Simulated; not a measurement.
# Eu2B4C4, PBE: a self-consistent calculation at fixed positions

Program: an electronic-structure code (development build), plane waves with its own PAW datasets. The cell is a known structure type with other elements put in, then strained and with its atoms displaced. It was generated, and needn't be a real material.

## Input

Lengths are in Å, energies in eV and positions fractional. Keys for the starting density, mixing and convergence are left out.

```yaml
crystal:
  lattice:
    - [5.497131, 0.094234, 0.040167]
    - [0.094234, 5.435039, -0.028421]
    - [0.026591, -0.018815, 3.631879]
  atoms:
    - { symbol: Eu, position: [0.019032, 0.982611, 0.984307] }
    - { symbol: Eu, position: [0.514378, 0.511352, 0.975491] }
    - { symbol: B, position: [0.350948, 0.82759, 0.486581] }
    - { symbol: B, position: [0.133417, 0.361887, 0.4904] }
    - { symbol: B, position: [0.639012, 0.138067, 0.486814] }
    - { symbol: B, position: [0.872007, 0.630453, 0.538898] }
    - { symbol: C, position: [0.134735, 0.674443, 0.487586] }
    - { symbol: C, position: [0.365798, 0.161598, 0.475096] }
    - { symbol: C, position: [0.838952, 0.341059, 0.485052] }
    - { symbol: C, position: [0.714029, 0.809873, 0.480857] }
kpoints:
  mp_grid: { grid: [4, 4, 5], shift: [0.5, 0.5, 0.5] }
magnetization:
  spin_polarized: false
scf:
  occupations: { method: fermi_dirac }
  lower_state_search: "off"
hamiltonian:
  pseudopotentials: { kind: paw }
  xc: pbe
basis:
  ecutwfc: 420
```

## Result

- Free energy: -19148.3268 eV per cell, -1914.8327 eV per atom (its zero depends on the PAW datasets)
- Energy extrapolated to zero smearing: -19147.5870 eV per cell
- Valence electrons: 62
- k-points at the start of the run: 40
- Spin: not polarised

Electrons near each atom are the smooth valence density's integral over a sphere (radii in Å: Eu 1.40, B 1.15, C 1.06). The spheres may overlap, only waves up to 11 Å⁻¹ are summed, and the values aren't ionic charges.

| Atom | Electrons |
|---|---|
| Eu 1 | 14.89 |
| Eu 2 | 14.88 |
| B 3 | 3.33 |
| B 4 | 3.39 |
| B 5 | 3.55 |
| B 6 | 4.55 |
| C 7 | 4.41 |
| C 8 | 4.09 |
| C 9 | 4.21 |
| C 10 | 4.22 |

Long-wave Fourier components of the smooth valence density, as its integral over the cell times exp(-iG·r), in electrons:

| h k l | d, Å | Re | Im |
|---|---|---|---|
| 1 0 0 | 5.494 | 1.30 | 0.59 |
| 0 1 0 | 5.432 | -0.89 | 3.19 |
| 1 1 0 | 3.932 | 17.3 | -0.88 |
| 1 -1 0 | 3.798 | 17.0 | -4.57 |
| 0 0 1 | 3.631 | 4.05 | 1.61 |
| 1 0 1 | 3.050 | -1.23 | -1.21 |
| 0 1 -1 | 3.034 | 1.24 | 2.16 |
| 1 0 -1 | 3.009 | -0.66 | -0.91 |
| 0 1 1 | 3.004 | 0.05 | 0.28 |
| 2 0 0 | 2.747 | 12.9 | -2.61 |
| 0 2 0 | 2.716 | 11.1 | 0.15 |
| 1 1 1 | 2.671 | 21.2 | 0.03 |
| 1 1 -1 | 2.664 | 20.5 | -4.61 |
| 1 -1 1 | 2.648 | 20.7 | 1.56 |

This state isn't known to be the ground state.
